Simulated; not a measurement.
# Ge2BLi4, a composed functional: a self-consistent calculation at fixed positions

Program: an electronic-structure code (development build), plane waves with its own PAW datasets. The cell is strained, with displaced atoms. It was generated, and needn't be a real material.

## Input

Lengths are in Å, energies in eV and positions fractional. Keys for the starting density, mixing and convergence are left out.

```yaml
crystal:
  lattice:
    - [4.399294, 0.037533, 0.034802]
    - [-2.167143, 3.720658, -0.017092]
    - [-2.141165, 1.228198, 5.772113]
  atoms:
    - { symbol: Ge, position: [0.472809, 0.587495, 0.27689] }
    - { symbol: Ge, position: [0.234443, 0.681449, 0.884431] }
    - { symbol: B, position: [0.13649, 0.877049, 0.372111] }
    - { symbol: Li, position: [0.817717, 0.162404, 0.507018] }
    - { symbol: Li, position: [0.689098, 0.251939, 0.104194] }
    - { symbol: Li, position: [0.973036, 0.052568, 0.988671] }
    - { symbol: Li, position: [0.600908, 0.450134, 0.641738] }
kpoints:
  mp_grid: { grid: [3, 3, 2], shift: [0, 0, 0] }
magnetization:
  spin_polarized: false
scf:
  occupations: { method: fermi_dirac }
hamiltonian:
  pseudopotentials: { kind: paw }
  xc:
    exchange: hjs_pbesol
    correlation: pbesol
    exx: { coeff: 0.256, omega: 0.241 }
basis:
  ecutwfc: 420
```

## Result

The hybrid ran on the mesh above. Its free energy and density were then corrected to a 5×5×3 mesh, by adding the change that a PBEsol run showed between the two meshes.

- Free energy: -9498.6008 eV per cell, -1356.9430 eV per atom (its zero depends on the PAW datasets)
- Valence electrons: 43
- k-points at the start of the run: 10
- Spin: not polarised

Electrons near each atom are the smooth valence density's integral over a sphere (radii in Å: Ge 1.40, B 1.15, Li 1.40). The spheres may overlap, only waves up to 11 Å⁻¹ are summed, and the values aren't ionic charges.

| Atom | Electrons |
|---|---|
| Ge 1 | 13.11 |
| Ge 2 | 13.05 |
| B 3 | 2.26 |
| Li 4 | 2.77 |
| Li 5 | 2.98 |
| Li 6 | 3.11 |
| Li 7 | 3.12 |

Long-wave Fourier components of the smooth valence density, as its integral over the cell times exp(-iG·r), in electrons:

| h k l | d, Å | Re | Im |
|---|---|---|---|
| 0 0 1 | 5.789 | 6.02 | -4.97 |
| 1 0 0 | 3.742 | -7.97 | -8.54 |
| 1 -1 -1 | 3.667 | -12.3 | 14.9 |
| 0 1 0 | 3.655 | -11.3 | 11.4 |
| 1 0 -1 | 3.479 | -1.00 | -16.8 |
| 1 -1 0 | 3.470 | -2.17 | 8.87 |
| 0 1 1 | 3.434 | -1.22 | 8.90 |
| 0 0 2 | 2.894 | -4.09 | 10.5 |
| 1 0 1 | 2.888 | 7.40 | 1.82 |
| 0 1 -1 | 2.833 | 0.49 | 1.35 |
| 1 -1 -2 | 2.824 | -1.75 | 2.72 |
| 1 -1 1 | 2.570 | -3.02 | -8.63 |
| 1 0 -2 | 2.552 | -1.73 | 1.72 |
| 0 1 2 | 2.545 | -2.85 | -9.43 |

This state isn't known to be the ground state.
